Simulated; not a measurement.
# Li4Ge2Zr, HSE06: a self-consistent calculation at fixed positions

Program: an electronic-structure code (development build), plane waves with its own PAW datasets. The cell is strained, with displaced atoms. It was generated, and needn't be a real material.

## Input

Lengths are in Å, energies in eV and positions fractional. Keys for the starting density, mixing and convergence are left out.

```yaml
crystal:
  lattice:
    - [4.816246, 0.11568, 0.010979]
    - [-2.307941, 3.985345, -0.019053]
    - [-2.360635, 1.269783, 6.060616]
  atoms:
    - { symbol: Li, position: [0.798096, 0.207444, 0.368593] }
    - { symbol: Li, position: [0.20867, 0.774091, 0.636266] }
    - { symbol: Li, position: [0.928313, 0.075205, 0.769753] }
    - { symbol: Li, position: [0.073498, 0.928676, 0.217913] }
    - { symbol: Ge, position: [0.629506, 0.369887, 0.898277] }
    - { symbol: Ge, position: [0.346885, 0.608425, 0.093087] }
    - { symbol: Zr, position: [0.48976, 0.496251, 0.49986] }
kpoints:
  mp_grid: { grid: [3, 3, 2], shift: [0, 0, 0] }
magnetization:
  spin_polarized: false
scf:
  occupations: { method: fermi_dirac, width: 0.0106 }
hamiltonian:
  pseudopotentials: { kind: paw }
  xc: hse06
basis:
  ecutwfc: 420
```

## Result

The hybrid ran on the mesh above. Its free energy and density were then corrected to a 5×5×3 mesh, by adding the change that a PBE run showed between the two meshes.

- Free energy: -13595.2198 eV per cell, -1942.1743 eV per atom (its zero depends on the PAW datasets)
- Valence electrons: 52
- k-points at the start of the run: 10
- Spin: not polarised

Electrons near each atom are the smooth valence density's integral over a sphere (radii in Å: Li 1.40, Ge 1.40, Zr 1.40). The spheres may overlap, only waves up to 11 Å⁻¹ are summed, and the values aren't ionic charges.

| Atom | Electrons |
|---|---|
| Li 1 | 2.85 |
| Li 2 | 2.88 |
| Li 3 | 2.74 |
| Li 4 | 2.73 |
| Ge 5 | 12.90 |
| Ge 6 | 12.88 |
| Zr 7 | 10.17 |

Long-wave Fourier components of the smooth valence density, as its integral over the cell times exp(-iG·r), in electrons:

| h k l | d, Å | Re | Im |
|---|---|---|---|
| 0 0 1 | 6.071 | 8.00 | 0.64 |
| 1 0 0 | 4.117 | -16.9 | -1.63 |
| 0 1 0 | 3.949 | -19.1 | -1.29 |
| 1 -1 -1 | 3.946 | -16.8 | -0.20 |
| 1 0 -1 | 3.832 | 4.55 | 0.33 |
| 1 -1 0 | 3.709 | 4.67 | 0.59 |
| 0 1 1 | 3.683 | 1.54 | -0.33 |
| 1 0 1 | 3.098 | -12.0 | -1.64 |
| 0 0 2 | 3.035 | 8.21 | 0.08 |
| 0 1 -1 | 3.032 | -12.3 | -0.44 |
| 1 -1 -2 | 3.014 | -12.0 | 1.11 |
| 1 0 -2 | 2.758 | 4.98 | 0.09 |
| 1 -1 1 | 2.718 | 5.14 | -0.31 |
| 0 1 2 | 2.696 | 2.79 | 0.67 |

This state isn't known to be the ground state.
